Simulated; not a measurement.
# Ge2K2Fe4O10, PBE +U: a self-consistent calculation at fixed positions

Program: an electronic-structure code (development build), plane waves with its own PAW datasets. The cell is a known structure type with other elements put in, at an estimated volume. It was generated, and needn't be a real material.

## Input

Lengths are in Å, energies in eV and positions fractional. Keys for the starting density, mixing and convergence are left out.

```yaml
crystal:
  lattice:
    - [3.82780226, 3.8233353, 0.0]
    - [3.82780226, -3.8233353, 0.0]
    - [0.0, 0.0, 7.37405233]
  atoms:
    - { symbol: Ge, position: [0.0, 0.0, 0.5] }
    - { symbol: Ge, position: [0.5, 0.5, 0.5] }
    - { symbol: K, position: [0.0, 0.0, 0.0] }
    - { symbol: K, position: [0.5, 0.5, 0.0] }
    - { symbol: Fe, position: [0.0, 0.5, 0.2634], spin: 4.0 }
    - { symbol: Fe, position: [0.5, 0.0, 0.2634], spin: 4.0 }
    - { symbol: Fe, position: [0.0, 0.5, 0.7366], spin: 4.0 }
    - { symbol: Fe, position: [0.5, 0.0, 0.7366], spin: 4.0 }
    - { symbol: O, position: [0.0, 0.5, 0.0] }
    - { symbol: O, position: [0.5, 0.0, 0.0] }
    - { symbol: O, position: [0.25, 0.25, 0.3153] }
    - { symbol: O, position: [0.75, 0.75, 0.3153] }
    - { symbol: O, position: [0.25, 0.25, 0.6847] }
    - { symbol: O, position: [0.75, 0.75, 0.6847] }
    - { symbol: O, position: [0.25, 0.75, 0.3121] }
    - { symbol: O, position: [0.75, 0.25, 0.3121] }
    - { symbol: O, position: [0.25, 0.75, 0.6879] }
    - { symbol: O, position: [0.75, 0.25, 0.6879] }
kpoints:
  mp_grid: { grid: [4, 4, 3], shift: [0.0, 0.0, 0.0] }
magnetization:
  spin_polarized: true
scf:
  occupations: { method: fermi_dirac }
hamiltonian:
  pseudopotentials: { kind: paw }
  xc: pbe
  hubbard:
    projectors: all-electron-ortho-atomic
    sites: [{ species: Fe, l: d, u: 4.06, j: 0.75 }]
basis:
  ecutwfc: 420
```

## Result

- Free energy: -35251.8160 eV per cell, -1958.4342 eV per atom (its zero depends on the PAW datasets)
- Energy extrapolated to zero smearing: -35251.7447 eV per cell
- Valence electrons: 170
- k-points at the start of the run: 26 (the crystal's symmetry wasn't imposed)
- Spin: collinear
- Total spin moment of the cell: about 0.0 μB

Electrons near each atom are the smooth valence density's integral over a sphere (radii in Å: Ge 1.40, K 1.40, Fe 1.40, O 0.95). The spheres may overlap, only waves up to 11 Å⁻¹ are summed, and the values aren't ionic charges. The spin moments are the program's own, from other spheres that don't overlap.

| Atom | Electrons | Spin moment, μB |
|---|---|---|
| Ge 1 | 12.51 | 0.00 |
| Ge 2 | 12.51 | 0.00 |
| K 3 | 7.94 | 0.00 |
| K 4 | 7.94 | 0.00 |
| Fe 5 | 16.09 | -3.60 |
| Fe 6 | 16.09 | 3.60 |
| Fe 7 | 16.09 | 3.60 |
| Fe 8 | 16.09 | -3.60 |
| O 9 | 5.65 | 0.00 |
| O 10 | 5.65 | 0.00 |
| O 11 | 5.65 | 0.00 |
| O 12 | 5.65 | 0.00 |
| O 13 | 5.65 | 0.00 |
| O 14 | 5.65 | 0.00 |
| O 15 | 5.65 | 0.00 |
| O 16 | 5.65 | 0.00 |
| O 17 | 5.65 | 0.00 |
| O 18 | 5.65 | 0.00 |

Long-wave Fourier components of the smooth valence density, as its integral over the cell times exp(-iG·r), in electrons:

| h k l | d, Å | Re | Im |
|---|---|---|---|
| 0 0 1 | 7.374 | -21.0 | 0.00 |
| 1 1 0 | 3.828 | -26.7 | 0.00 |
| 1 -1 0 | 3.823 | -26.7 | 0.00 |
| 0 0 2 | 3.687 | -33.4 | 0.00 |
| 1 1 1 | 3.397 | -14.5 | 0.00 |
| 1 1 -1 | 3.397 | -14.5 | 0.00 |
| 1 -1 1 | 3.394 | -15.2 | 0.00 |
| 1 -1 -1 | 3.394 | -15.2 | 0.00 |
| 0 2 0 | 2.705 | 44.0 | 0.00 |
| 2 0 0 | 2.705 | 44.0 | 0.00 |
| 1 1 2 | 2.655 | 59.1 | 0.00 |
| 1 1 -2 | 2.655 | 59.1 | 0.00 |
| 1 -1 2 | 2.654 | 60.0 | 0.00 |
| 1 -1 -2 | 2.654 | 60.0 | 0.00 |

This state isn't known to be the ground state.
